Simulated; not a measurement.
# Ti2O6Th, a composed functional: a self-consistent calculation at fixed positions

Program: an electronic-structure code (development build), plane waves with its own PAW datasets. The cell is disordered. It was generated, and needn't be a real material.

## Input

Lengths are in Å, energies in eV and positions fractional. Keys for the starting density, mixing and convergence are left out.

```yaml
crystal:
  lattice:
    - [5.905496, -0.446823, 0.225147]
    - [0.123545, 4.604772, 0.901684]
    - [0.10038, 0.16121, 4.732229]
  atoms:
    - { symbol: Ti, position: [0.049482, 0.237638, 0.493196] }
    - { symbol: Ti, position: [0.274711, 0.669104, 0.979258] }
    - { symbol: O, position: [0.873871, 0.255081, 0.03749] }
    - { symbol: O, position: [0.156907, 0.149195, 0.006579] }
    - { symbol: Th, position: [0.662752, 0.730345, 0.438424] }
    - { symbol: O, position: [0.38271, 0.28889, 0.742521] }
    - { symbol: O, position: [0.929386, 0.915797, 0.947819] }
    - { symbol: O, position: [0.626043, 0.064039, 0.829679] }
    - { symbol: O, position: [0.57489, 0.340405, 0.023413] }
kpoints:
  mp_grid: { grid: [3, 4, 4], shift: [0.0, 0.5, 0.0] }
magnetization:
  spin_polarized: false
scf:
  occupations: { method: fermi_dirac }
  lower_state_search: "off"
hamiltonian:
  pseudopotentials: { kind: paw }
  xc:
    exchange: { pbe: { weight: 1.0, kappa: 0.754, mu: 0.2215 } }
    correlation: pbesol
basis:
  ecutwfc: 420
```

## Result

- Free energy: -21655.1783 eV per cell, -2406.1309 eV per atom (its zero depends on the PAW datasets)
- Energy extrapolated to zero smearing: -21655.0196 eV per cell
- Valence electrons: 72
- k-points at the start of the run: 24
- Spin: not polarised

Electrons near each atom are the smooth valence density's integral over a sphere (radii in Å: Ti 1.40, O 0.95, Th 1.40). The spheres may overlap, only waves up to 11 Å⁻¹ are summed, and the values aren't ionic charges.

| Atom | Electrons |
|---|---|
| Ti 1 | 10.55 |
| Ti 2 | 10.55 |
| O 3 | 5.44 |
| O 4 | 5.52 |
| Th 5 | 8.39 |
| O 6 | 5.50 |
| O 7 | 5.50 |
| O 8 | 5.44 |
| O 9 | 5.46 |

Long-wave Fourier components of the smooth valence density, as its integral over the cell times exp(-iG·r), in electrons:

| h k l | d, Å | Re | Im |
|---|---|---|---|
| 1 0 0 | 5.908 | 2.69 | -1.52 |
| 0 0 1 | 4.603 | 16.2 | 7.40 |
| 0 1 0 | 4.566 | 3.34 | -12.5 |
| 1 0 1 | 3.756 | 0.93 | -9.50 |
| 1 -1 0 | 3.712 | 7.67 | 12.0 |
| 0 1 1 | 3.691 | 6.59 | 3.84 |
| 1 1 0 | 3.521 | 6.13 | -0.98 |
| 1 0 -1 | 3.518 | -5.24 | 0.78 |
| 1 1 1 | 3.144 | 7.64 | 10.6 |
| 1 -1 -1 | 3.117 | -9.72 | -4.83 |
| 2 0 0 | 2.954 | 1.25 | -4.97 |
| 0 1 -1 | 2.924 | -1.42 | -3.48 |
| 1 -1 1 | 2.706 | -5.65 | -4.26 |
| 2 0 1 | 2.566 | -9.48 | 5.98 |

This state isn't known to be the ground state.
